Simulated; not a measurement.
# Cu3VSe4, PBE: a self-consistent calculation at fixed positions

Program: an electronic-structure code (development build), plane waves with its own PAW datasets. The cell is strained, with displaced atoms. It was generated, and needn't be a real material.

## Input

Lengths are in Å, energies in eV and positions fractional. Keys for the starting density, mixing and convergence are left out.

```yaml
crystal:
  lattice:
    - [5.694481, 0.004097, -0.013163]
    - [0.004097, 5.721536, -0.010827]
    - [-0.013163, -0.010827, 5.695889]
  atoms:
    - { symbol: Cu, position: [0.998728, 0.485831, 0.483751] }
    - { symbol: Cu, position: [0.519079, 0.066021, 0.48257] }
    - { symbol: Cu, position: [0.479506, 0.496718, 0.975677] }
    - { symbol: V, position: [0.525532, 0.497561, 0.516758] }
    - { symbol: Se, position: [0.266621, 0.271162, 0.268828] }
    - { symbol: Se, position: [0.216803, 0.752606, 0.729816] }
    - { symbol: Se, position: [0.741267, 0.780042, 0.243515] }
    - { symbol: Se, position: [0.727283, 0.251579, 0.733794] }
kpoints:
  mp_grid: { grid: [3, 3, 3], shift: [0.0, 0.0, 0.0] }
magnetization:
  spin_polarized: false
scf:
  occupations: { method: fermi_dirac }
  lower_state_search: "off"
hamiltonian:
  pseudopotentials: { kind: paw }
  xc: pbe
basis:
  ecutwfc: 420
```

## Result

- Free energy: -44666.5420 eV per cell, -5583.3177 eV per atom (its zero depends on the PAW datasets)
- Energy extrapolated to zero smearing: -44666.5351 eV per cell
- Valence electrons: 134
- k-points at the start of the run: 14
- Spin: not polarised

Electrons near each atom are the smooth valence density's integral over a sphere (radii in Å: Cu 1.40, V 1.40, Se 1.40). The spheres may overlap, only waves up to 11 Å⁻¹ are summed, and the values aren't ionic charges.

| Atom | Electrons |
|---|---|
| Cu 1 | 18.61 |
| Cu 2 | 18.99 |
| Cu 3 | 18.51 |
| V 4 | 12.46 |
| Se 5 | 15.27 |
| Se 6 | 14.94 |
| Se 7 | 14.96 |
| Se 8 | 15.41 |

Long-wave Fourier components of the smooth valence density, as its integral over the cell times exp(-iG·r), in electrons:

| h k l | d, Å | Re | Im |
|---|---|---|---|
| 0 1 0 | 5.721 | -29.2 | -9.17 |
| 0 0 1 | 5.696 | -32.9 | 0.06 |
| 1 0 0 | 5.694 | -29.5 | 1.95 |
| 0 1 -1 | 4.044 | -3.79 | 13.6 |
| 1 1 0 | 4.039 | -4.12 | 16.5 |
| 1 0 -1 | 4.036 | -6.67 | -2.83 |
| 1 -1 0 | 4.033 | -5.73 | -4.77 |
| 0 1 1 | 4.029 | -5.35 | 5.32 |
| 1 0 1 | 4.018 | -5.97 | -3.96 |
| 1 1 -1 | 3.304 | 31.2 | -54.7 |
| 1 -1 -1 | 3.292 | 30.3 | 45.6 |
| 1 -1 1 | 3.291 | 44.2 | -31.7 |
| 1 1 1 | 3.285 | 33.2 | 47.6 |
| 0 2 0 | 2.861 | 4.75 | 0.12 |

This state isn't known to be the ground state.
